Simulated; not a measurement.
# Zr2W4, PBE with spin-orbit coupling: a self-consistent calculation at fixed positions

Program: an electronic-structure code (development build), plane waves with its own PAW datasets. The cell is strained, with displaced atoms. It was generated, and needn't be a real material.

## Input

Lengths are in Å, energies in eV and positions fractional. Keys for the starting density, mixing and convergence are left out.

```yaml
crystal:
  lattice:
    - [0.131518, 3.878934, 3.768956]
    - [3.768449, 0.142558, 3.757916]
    - [3.848757, 3.948202, 0.06225]
  atoms:
    - { symbol: Zr, position: [0.96849, 0.014634, 0.99473] }
    - { symbol: Zr, position: [0.299232, 0.244246, 0.22695] }
    - { symbol: W, position: [0.618358, 0.636131, 0.621036], spin: 1, spin_axis: [0.02431, 0.71699, 0.69666] }
    - { symbol: W, position: [0.117607, 0.652909, 0.635839], spin: 1, spin_axis: [0.02431, 0.71699, 0.69666] }
    - { symbol: W, position: [0.624349, 0.638539, 0.113575], spin: 1, spin_axis: [0.02431, 0.71699, 0.69666] }
    - { symbol: W, position: [0.621005, 0.106321, 0.642462], spin: 1, spin_axis: [0.02431, 0.71699, 0.69666] }
kpoints:
  mp_grid: { grid: [4, 4, 4], shift: [0.5, 0.0, 0.0] }
magnetization:
  noncollinear: true
  spin_orbit: true
scf:
  occupations: { method: fermi_dirac, width: 0.0139 }
hamiltonian:
  pseudopotentials: { kind: paw_fr }
  xc: pbe
basis:
  ecutwfc: 420
```

## Result

- Free energy: -50006.6941 eV per cell, -8334.4490 eV per atom (its zero depends on the PAW datasets)
- Energy extrapolated to zero smearing: -50006.6932 eV per cell
- Valence electrons: 80
- k-points at the start of the run: 64
- Spin: spinor wavefunctions, with every site's spin moment under 0.01 μB

Electrons near each atom are the smooth valence density's integral over a sphere (radii in Å: Zr 1.40, W 1.40). The spheres may overlap, only waves up to 11 Å⁻¹ are summed, and the values aren't ionic charges.

| Atom | Electrons |
|---|---|
| Zr 1 | 10.11 |
| Zr 2 | 10.11 |
| W 3 | 12.73 |
| W 4 | 12.82 |
| W 5 | 12.81 |
| W 6 | 12.88 |

Long-wave Fourier components of the smooth valence density, as its integral over the cell times exp(-iG·r), in electrons:

| h k l | d, Å | Re | Im |
|---|---|---|---|
| 1 1 1 | 4.483 | -6.19 | -3.59 |
| 0 0 1 | 4.385 | -3.14 | 7.99 |
| 1 0 0 | 4.281 | -8.81 | 7.79 |
| 0 1 0 | 4.266 | -2.37 | 8.27 |
| 1 0 1 | 3.837 | -0.78 | 3.01 |
| 0 1 1 | 3.738 | -2.49 | -1.50 |
| 1 1 0 | 3.732 | -0.90 | 2.65 |
| 1 1 2 | 2.755 | 10.3 | -1.82 |
| 2 1 1 | 2.701 | 9.65 | 0.54 |
| 1 2 1 | 2.658 | 9.69 | -3.64 |
| 0 1 -1 | 2.650 | 10.2 | -2.88 |
| 1 0 -1 | 2.624 | 9.35 | -0.68 |
| 1 -1 0 | 2.606 | 9.43 | 0.24 |
| 2 1 2 | 2.354 | 9.90 | -9.88 |

This state isn't known to be the ground state.
